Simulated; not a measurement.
# S2YbNa, PBEsol +U: a self-consistent calculation at fixed positions

Program: an electronic-structure code (development build), plane waves with its own PAW datasets. The cell is strained, with displaced atoms. It was generated, and needn't be a real material.

## Input

Lengths are in Å, energies in eV and positions fractional. Keys for the starting density, mixing and convergence are left out.

```yaml
crystal:
  lattice:
    - [3.913774, -0.010585, -0.014191]
    - [-1.966054, 3.415437, 0.052658]
    - [-1.98414, 1.23171, 6.788533]
  atoms:
    - { symbol: S, position: [0.25723, 0.74144, 0.778444] }
    - { symbol: S, position: [0.701419, 0.264678, 0.191481] }
    - { symbol: Yb, position: [0.066515, 0.00285, 0.020363], spin: -0.68 }
    - { symbol: Na, position: [0.503303, 0.512934, 0.479711] }
kpoints:
  mp_grid: { grid: [5, 5, 3], shift: [0.5, 0.0, 0.0] }
magnetization:
  spin_polarized: true
scf:
  occupations: { method: fermi_dirac }
  lower_state_search: "off"
hamiltonian:
  pseudopotentials: { kind: paw }
  xc: pbesol
  hubbard:
    projectors: all-electron-ortho-atomic
    sites: [{ species: Yb, l: f, u_eff: 4.71 }]
basis:
  ecutwfc: 420
```

## Result

- Free energy: -16927.0737 eV per cell, -4231.7684 eV per atom (its zero depends on the PAW datasets)
- Valence electrons: 45
- Spin: collinear
- Total spin moment of the cell: about -0.9 μB

Electrons near each atom are the smooth valence density's integral over a sphere (radii in Å: S 1.32, Yb 1.40, Na 1.40). The spheres may overlap, only waves up to 11 Å⁻¹ are summed, and the values aren't ionic charges. The spin moments are the program's own, from other spheres that don't overlap.

| Atom | Electrons | Spin moment, μB |
|---|---|---|
| S 1 | 5.29 | -0.06 |
| S 2 | 5.56 | -0.03 |
| Yb 3 | 22.18 | -0.74 |
| Na 4 | 8.22 | 0.00 |

Eigenvalues of the Hubbard occupation matrices (spin up; spin down):

- Yb 3 4f: 0.27 1.00 1.00 1.00 1.00 1.00 1.00; 1.00 1.00 1.00 1.00 1.00 1.00 1.00

Long-wave Fourier components of the smooth valence density, as its integral over the cell times exp(-iG·r), in electrons:

| h k l | d, Å | Re | Im |
|---|---|---|---|
| 0 0 1 | 6.764 | 16.2 | -3.49 |
| 0 0 2 | 3.382 | 18.2 | -3.73 |
| 1 -1 -1 | 3.366 | 9.66 | -4.27 |
| 0 1 0 | 3.348 | 9.96 | 0.21 |
| 1 0 0 | 3.344 | 7.75 | -7.01 |
| 0 1 1 | 3.258 | 17.8 | -2.64 |
| 1 -1 0 | 3.207 | 16.7 | -7.09 |
| 1 0 -1 | 3.206 | 17.1 | -6.12 |
| 1 -1 -2 | 2.851 | 26.7 | -3.71 |
| 1 0 1 | 2.826 | 24.0 | -6.47 |
| 0 1 -1 | 2.796 | 26.2 | -0.12 |
| 0 1 2 | 2.645 | 6.39 | -5.46 |
| 1 0 -2 | 2.591 | 7.21 | -0.68 |
| 1 -1 1 | 2.583 | 4.74 | -9.11 |

This state isn't known to be the ground state.
